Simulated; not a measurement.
# Co4Se8, r2SCAN: a self-consistent calculation at fixed positions

Program: an electronic-structure code (development build), plane waves with its own PAW datasets. The cell is a known structure type with other elements put in, then strained and with its atoms displaced. It was generated, and needn't be a real material.

## Input

Lengths are in Å, energies in eV and positions fractional. Keys for the starting density, mixing and convergence are left out.

```yaml
crystal:
  lattice:
    - [5.926759, 0.053432, 0.020149]
    - [0.053432, 6.014422, 0.121417]
    - [0.020149, 0.121417, 6.030958]
  atoms:
    - { symbol: Co, position: [0.000329, 0.971175, 0.021481] }
    - { symbol: Co, position: [0.559856, 0.963046, 0.517503] }
    - { symbol: Co, position: [0.541191, 0.478888, 0.000778] }
    - { symbol: Co, position: [0.019204, 0.510769, 0.506312] }
    - { symbol: Se, position: [0.34731, 0.393823, 0.362066] }
    - { symbol: Se, position: [0.128084, 0.587516, 0.929595] }
    - { symbol: Se, position: [0.864504, 0.181444, 0.677934] }
    - { symbol: Se, position: [0.595256, 0.878783, 0.13148] }
    - { symbol: Se, position: [0.626948, 0.609844, 0.620724] }
    - { symbol: Se, position: [0.92049, 0.35677, 0.13954] }
    - { symbol: Se, position: [0.104591, 0.92846, 0.369024] }
    - { symbol: Se, position: [0.399433, 0.146146, 0.90773] }
kpoints:
  mp_grid: { grid: [3, 3, 3], shift: [0.0, 0.5, 0.5] }
magnetization:
  spin_polarized: false
scf:
  occupations: { method: fermi_dirac }
  lower_state_search: "off"
hamiltonian:
  pseudopotentials: { kind: paw }
  xc: r2scan
basis:
  ecutwfc: 500
```

## Result

- Free energy: -64350.1834 eV per cell, -5362.5153 eV per atom (its zero depends on the PAW datasets)
- Energy extrapolated to zero smearing: -64350.0361 eV per cell
- Valence electrons: 196
- k-points at the start of the run: 14
- Spin: not polarised

Electrons near each atom are the smooth valence density's integral over a sphere (radii in Å: Co 1.39, Se 1.40). The spheres may overlap, only waves up to 11 Å⁻¹ are summed, and the values aren't ionic charges.

| Atom | Electrons |
|---|---|
| Co 1 | 16.79 |
| Co 2 | 16.57 |
| Co 3 | 16.80 |
| Co 4 | 16.77 |
| Se 5 | 15.08 |
| Se 6 | 15.19 |
| Se 7 | 15.07 |
| Se 8 | 15.12 |
| Se 9 | 15.15 |
| Se 10 | 15.25 |
| Se 11 | 15.02 |
| Se 12 | 15.13 |

Long-wave Fourier components of the smooth valence density, as the integral over the cell of the density times exp(-iG·r), in electrons:

| h k l | d, Å | Re | Im |
|---|---|---|---|
| 0 0 1 | 6.027 | 7.92 | -6.06 |
| 0 1 0 | 6.010 | -5.89 | -6.29 |
| 1 0 0 | 5.926 | 3.16 | 4.52 |
| 0 1 1 | 4.344 | 6.01 | -10.9 |
| 1 1 0 | 4.258 | -4.57 | 0.70 |
| 1 0 1 | 4.239 | -11.9 | -10.4 |
| 1 0 -1 | 4.213 | 10.6 | 1.43 |
| 1 -1 0 | 4.183 | -0.22 | 11.3 |
| 0 1 -1 | 4.173 | -2.87 | -1.20 |
| 1 1 1 | 3.533 | 20.4 | 6.66 |
| 1 -1 -1 | 3.475 | 11.6 | -4.01 |
| 1 1 -1 | 3.425 | 17.8 | 2.93 |
| 1 -1 1 | 3.399 | 15.5 | -18.3 |
| 0 0 2 | 3.014 | 49.4 | -8.26 |

This state isn't known to be the ground state. Spin polarisation was switched off, and a magnetic state may lie much lower.
